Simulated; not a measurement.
# Sr2CuO3, PBE +U: a self-consistent calculation at fixed positions

Program: an electronic-structure code (development build), plane waves with its own PAW datasets. The cell is strained, with displaced atoms. It was generated, and needn't be a real material.

## Input

Lengths are in Å, energies in eV and positions fractional. Keys for the starting density, mixing and convergence are left out.

```yaml
crystal:
  lattice:
    - [0.000137, 0.003081, 3.524163]
    - [-0.003633, -3.873192, -0.003458]
    - [6.371058, 1.940947, -1.760103]
  atoms:
    - { symbol: Sr, position: [0.363989, 0.850197, 0.701398] }
    - { symbol: Sr, position: [0.655304, 0.157412, 0.300742] }
    - { symbol: Cu, position: [0.987989, 0.512168, 0.999901] }
    - { symbol: O, position: [0.161922, 0.658924, 0.309256] }
    - { symbol: O, position: [0.818902, 0.332451, 0.68712] }
    - { symbol: O, position: [0.997929, 0.0055, 0.002551] }
kpoints:
  mp_grid: { grid: [5, 5, 3], shift: [0.0, 0.0, 0.5] }
magnetization:
  spin_polarized: true
scf:
  occupations: { method: fermi_dirac }
hamiltonian:
  pseudopotentials: { kind: paw }
  xc: pbe
  hubbard:
    projectors: all-electron-ortho-atomic
    sites: [{ species: Cu, l: d, u_eff: 3.61 }]
basis:
  ecutwfc: 420
```

## Result

- Free energy: -15420.0838 eV per cell, -2570.0140 eV per atom (its zero depends on the PAW datasets)
- Energy extrapolated to zero smearing: -15420.0668 eV per cell
- Valence electrons: 57
- k-points at the start of the run: 38
- Spin: collinear
- Total spin moment of the cell: about 0.2 μB

Electrons near each atom are the smooth valence density's integral over a sphere (radii in Å: Sr 1.40, Cu 1.40, O 0.95). The spheres may overlap, only waves up to 11 Å⁻¹ are summed, and the values aren't ionic charges. The spin moments are the program's own, from other spheres that don't overlap.

| Atom | Electrons | Spin moment, μB |
|---|---|---|
| Sr 1 | 8.16 | 0.00 |
| Sr 2 | 8.16 | 0.00 |
| Cu 3 | 19.13 | 0.11 |
| O 4 | 5.63 | 0.02 |
| O 5 | 5.63 | 0.02 |
| O 6 | 5.66 | 0.03 |

Eigenvalues of the Hubbard occupation matrices (spin up; spin down):

- Cu 3 3d: 0.85 0.96 1.00 1.00 1.00; 0.75 0.96 1.00 1.00 1.00

Long-wave Fourier components of the smooth valence density, as its integral over the cell times exp(-iG·r), in electrons:

| h k l | d, Å | Re | Im |
|---|---|---|---|
| 0 0 1 | 6.369 | 14.1 | -0.10 |
| 0 1 -1 | 3.708 | -9.58 | 0.90 |
| 0 1 0 | 3.704 | -9.20 | 0.72 |
| 1 0 0 | 3.397 | 18.2 | 1.89 |
| 1 0 -1 | 3.397 | 20.3 | 1.92 |
| 0 0 2 | 3.185 | 4.52 | -0.17 |
| 0 1 -2 | 2.864 | -9.51 | 1.22 |
| 0 1 1 | 2.859 | -9.47 | 1.45 |
| 1 0 1 | 2.712 | 17.3 | -0.08 |
| 1 0 -2 | 2.712 | 17.8 | 0.54 |
| 1 -1 0 | 2.609 | -25.2 | -1.85 |
| 1 1 -1 | 2.604 | -25.2 | -0.02 |
| 1 -1 1 | 2.415 | -3.99 | -1.78 |
| 1 -1 -1 | 2.413 | -4.09 | -1.72 |

This state isn't known to be the ground state.
